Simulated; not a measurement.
# Cd6Tb2, PBE +U: a self-consistent calculation at fixed positions

Program: an electronic-structure code (development build), plane waves with its own PAW datasets. The cell is a known structure type with other elements put in, at an estimated volume. It was generated, and needn't be a real material.

## Input

Lengths are in Å, energies in eV and positions fractional. Keys for the starting density, mixing and convergence are left out.

```yaml
crystal:
  lattice:
    - [4.66700097, 0.0, 4.66700097]
    - [0.0, 4.66700097, 0.0]
    - [4.66700097, 0.0, -4.66700097]
  atoms:
    - { symbol: Cd, position: [0.25, 0.5, 0.75] }
    - { symbol: Cd, position: [0.75, 0.5, 0.25] }
    - { symbol: Cd, position: [0.0, 0.0, 0.5] }
    - { symbol: Cd, position: [0.5, 0.0, 0.0] }
    - { symbol: Cd, position: [0.25, 0.5, 0.25] }
    - { symbol: Cd, position: [0.75, 0.5, 0.75] }
    - { symbol: Tb, position: [0.0, 0.0, 0.0], spin: 6.0 }
    - { symbol: Tb, position: [0.5, 0.0, 0.5], spin: 6.0 }
kpoints:
  mp_grid: { grid: [3, 4, 3], shift: [0.0, 0.0, 0.0] }
magnetization:
  spin_polarized: true
scf:
  occupations: { method: methfessel_paxton, width: 0.0555 }
hamiltonian:
  pseudopotentials: { kind: paw }
  xc: pbe
  hubbard:
    projectors: all-electron-ortho-atomic
    sites: [{ species: Tb, l: f, u_eff: 3.37 }]
basis:
  ecutwfc: 420
```

## Result

- Free energy: -69415.4174 eV per cell, -8676.9272 eV per atom (its zero depends on the PAW datasets)
- Energy extrapolated to zero smearing: -69415.4177 eV per cell
- Valence electrons: 158
- k-points at the start of the run: 19 (the crystal's symmetry wasn't imposed)
- Spin: collinear
- Total spin moment of the cell: about 13.0 μB

Electrons near each atom are the smooth valence density's integral over a sphere (radii in Å: Cd 1.40, Tb 1.40). The spheres may overlap, only waves up to 11 Å⁻¹ are summed, and the values aren't ionic charges. The spin moments are the program's own, from other spheres that don't overlap.

| Atom | Electrons | Spin moment, μB |
|---|---|---|
| Cd 1 | 18.71 | 0.03 |
| Cd 2 | 18.71 | 0.03 |
| Cd 3 | 18.71 | 0.02 |
| Cd 4 | 18.71 | 0.02 |
| Cd 5 | 18.71 | 0.02 |
| Cd 6 | 18.71 | 0.02 |
| Tb 7 | 16.63 | 6.20 |
| Tb 8 | 16.63 | 6.20 |

Long-wave Fourier components of the smooth valence density, as the integral over the cell of the density times exp(-iG·r), in electrons:

| h k l | d, Å | Re | Im |
|---|---|---|---|
| 0 1 0 | 4.667 | -3.66 | 0.00 |
| 1 0 1 | 4.667 | -3.66 | 0.00 |
| 1 0 -1 | 4.667 | -3.67 | 0.00 |
| 0 0 2 | 3.300 | -4.19 | 0.00 |
| 1 1 1 | 3.300 | -4.19 | 0.00 |
| 1 1 -1 | 3.300 | -4.20 | 0.00 |
| 1 -1 1 | 3.300 | -4.19 | 0.00 |
| 1 -1 -1 | 3.300 | -4.20 | 0.00 |
| 2 0 0 | 3.300 | -4.19 | 0.00 |
| 0 1 2 | 2.695 | 95.3 | 0.00 |
| 0 1 -2 | 2.695 | 95.3 | 0.00 |
| 2 1 0 | 2.695 | 95.3 | 0.00 |
| 2 -1 0 | 2.695 | 95.3 | 0.00 |
| 0 2 0 | 2.333 | 84.0 | 0.00 |

This state isn't known to be the ground state. An open f shell has many self-consistent states, and a run often ends in a higher one.
